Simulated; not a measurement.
# BaSnAg2S4, revPBE: a self-consistent calculation at fixed positions

Program: an electronic-structure code (development build), plane waves with its own PAW datasets. The cell is strained, with displaced atoms. It was generated, and needn't be a real material.

## Input

Lengths are in Å, energies in eV and positions fractional. Keys for the starting density, mixing and convergence are left out.

```yaml
crystal:
  lattice:
    - [-3.509823, 3.975025, 3.271548]
    - [3.418288, -4.082272, 3.303376]
    - [3.432245, 4.014156, -3.398558]
  atoms:
    - { symbol: Ba, position: [0.007215, 0.007258, 0.005199] }
    - { symbol: Sn, position: [0.501597, 0.002571, 0.495245] }
    - { symbol: Ag, position: [0.190773, 0.497133, 0.701114] }
    - { symbol: Ag, position: [0.805861, 0.506838, 0.298508] }
    - { symbol: S, position: [0.537947, 0.404424, 0.530665] }
    - { symbol: S, position: [0.872742, 0.012277, 0.483517] }
    - { symbol: S, position: [0.461116, 0.989811, 0.858179] }
    - { symbol: S, position: [0.131211, 0.602128, 0.136203] }
kpoints:
  mp_grid: { grid: [4, 4, 4], shift: [0.5, 0.5, 0.5] }
magnetization:
  spin_polarized: false
scf:
  occupations: { method: fermi_dirac, width: 0.0191 }
  lower_state_search: "off"
hamiltonian:
  pseudopotentials: { kind: paw }
  xc: revpbe
basis:
  ecutwfc: 420
```

## Result

- Free energy: -30802.4758 eV per cell, -3850.3095 eV per atom (its zero depends on the PAW datasets)
- Energy extrapolated to zero smearing: -30802.4758 eV per cell
- Valence electrons: 86
- k-points at the start of the run: 32
- Spin: not polarised

Electrons near each atom are the smooth valence density's integral over a sphere (radii in Å: Ba 1.40, Sn 1.40, Ag 1.40, S 1.32). The spheres may overlap, only waves up to 11 Å⁻¹ are summed, and the values aren't ionic charges.

| Atom | Electrons |
|---|---|
| Ba 1 | 7.38 |
| Sn 2 | 12.66 |
| Ag 3 | 18.22 |
| Ag 4 | 18.14 |
| S 5 | 5.48 |
| S 6 | 5.56 |
| S 7 | 5.49 |
| S 8 | 5.57 |

Long-wave Fourier components of the smooth valence density, as the integral over the cell of the density times exp(-iG·r), in electrons:

| h k l | d, Å | Re | Im |
|---|---|---|---|
| 1 -1 0 | 5.251 | -18.3 | -0.20 |
| 0 1 -1 | 5.157 | 1.66 | 0.04 |
| 0 0 1 | 5.146 | -17.6 | -0.05 |
| 1 0 0 | 4.994 | 4.30 | -0.16 |
| 1 0 -1 | 4.809 | -12.9 | -1.04 |
| 0 1 0 | 4.675 | -13.3 | 0.03 |
| 1 -1 1 | 3.992 | -16.7 | -0.34 |
| 1 -1 -1 | 3.424 | 30.8 | 0.29 |
| 1 1 -1 | 3.285 | 29.2 | -0.75 |
| 1 -2 1 | 3.093 | 32.6 | -7.51 |
| 0 1 -2 | 3.087 | 32.7 | -9.27 |
| 2 -1 0 | 3.058 | 30.9 | 9.15 |
| 1 0 1 | 2.982 | 30.5 | -8.09 |
| 2 -1 -1 | 2.870 | 5.92 | -4.65 |

This state isn't known to be the ground state.
